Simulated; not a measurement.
# Ge3In3Li3, PBE: a self-consistent calculation at fixed positions

Program: an electronic-structure code (development build), plane waves with its own PAW datasets. The cell is a known structure type with other elements put in, then strained and with its atoms displaced. It was generated, and needn't be a real material.

## Input

Lengths are in Å, energies in eV and positions fractional. Keys for the starting density, mixing and convergence are left out.

```yaml
crystal:
  lattice:
    - [2.286471, 3.963004, 0.001851]
    - [-2.29028, 3.965203, 0.002606]
    - [-0.001653, 0.005634, 10.04049]
  atoms:
    - { symbol: Ge, position: [0.997202, 0.005895, 0.998921] }
    - { symbol: In, position: [0.988945, 0.006142, 0.296234] }
    - { symbol: In, position: [0.003319, 0.989529, 0.705578] }
    - { symbol: Li, position: [0.330445, 0.323082, 0.495271] }
    - { symbol: In, position: [0.669726, 0.670695, 0.997418] }
    - { symbol: Li, position: [0.334506, 0.347216, 0.165876] }
    - { symbol: Li, position: [0.327512, 0.333311, 0.840972] }
    - { symbol: Ge, position: [0.658058, 0.683559, 0.359312] }
    - { symbol: Ge, position: [0.670125, 0.653138, 0.642779] }
kpoints:
  mp_grid: { grid: [5, 5, 2], shift: [0.0, 0.0, 0.0] }
magnetization:
  spin_polarized: false
scf:
  occupations: { method: fermi_dirac }
  lower_state_search: "off"
hamiltonian:
  pseudopotentials: { kind: paw }
  xc: pbe
basis:
  ecutwfc: 420
```

## Result

- Free energy: -30293.3867 eV per cell, -3365.9319 eV per atom (its zero depends on the PAW datasets)
- Energy extrapolated to zero smearing: -30293.3317 eV per cell
- Valence electrons: 90
- k-points at the start of the run: 26
- Spin: not polarised

Electrons near each atom are the smooth valence density's integral over a sphere (radii in Å: Ge 1.40, In 1.40, Li 1.40). The spheres may overlap, only waves up to 11 Å⁻¹ are summed, and the values aren't ionic charges.

| Atom | Electrons |
|---|---|
| Ge 1 | 12.97 |
| In 2 | 11.56 |
| In 3 | 11.55 |
| Li 4 | 2.50 |
| In 5 | 11.57 |
| Li 6 | 2.60 |
| Li 7 | 2.59 |
| Ge 8 | 12.86 |
| Ge 9 | 12.85 |

Long-wave Fourier components of the smooth valence density, as the integral over the cell of the density times exp(-iG·r), in electrons:

| h k l | d, Å | Re | Im |
|---|---|---|---|
| 0 0 1 | 10.040 | 2.03 | 0.29 |
| 0 0 2 | 5.020 | 0.07 | 1.00 |
| 0 1 0 | 3.965 | 11.1 | 21.8 |
| 1 1 0 | 3.964 | 10.5 | -21.1 |
| 1 0 0 | 3.962 | 10.7 | 22.3 |
| 0 1 1 | 3.689 | 7.62 | -5.65 |
| 1 1 1 | 3.688 | 8.65 | 4.76 |
| 0 1 -1 | 3.687 | 8.25 | -3.19 |
| 1 0 1 | 3.686 | 8.62 | -3.21 |
| 1 1 -1 | 3.686 | 7.14 | 3.43 |
| 1 0 -1 | 3.685 | 8.25 | -4.56 |
| 0 0 3 | 3.347 | 43.6 | 0.12 |
| 0 1 2 | 3.113 | -5.31 | 4.25 |
| 1 1 2 | 3.113 | -5.96 | -4.76 |

This state isn't known to be the ground state.
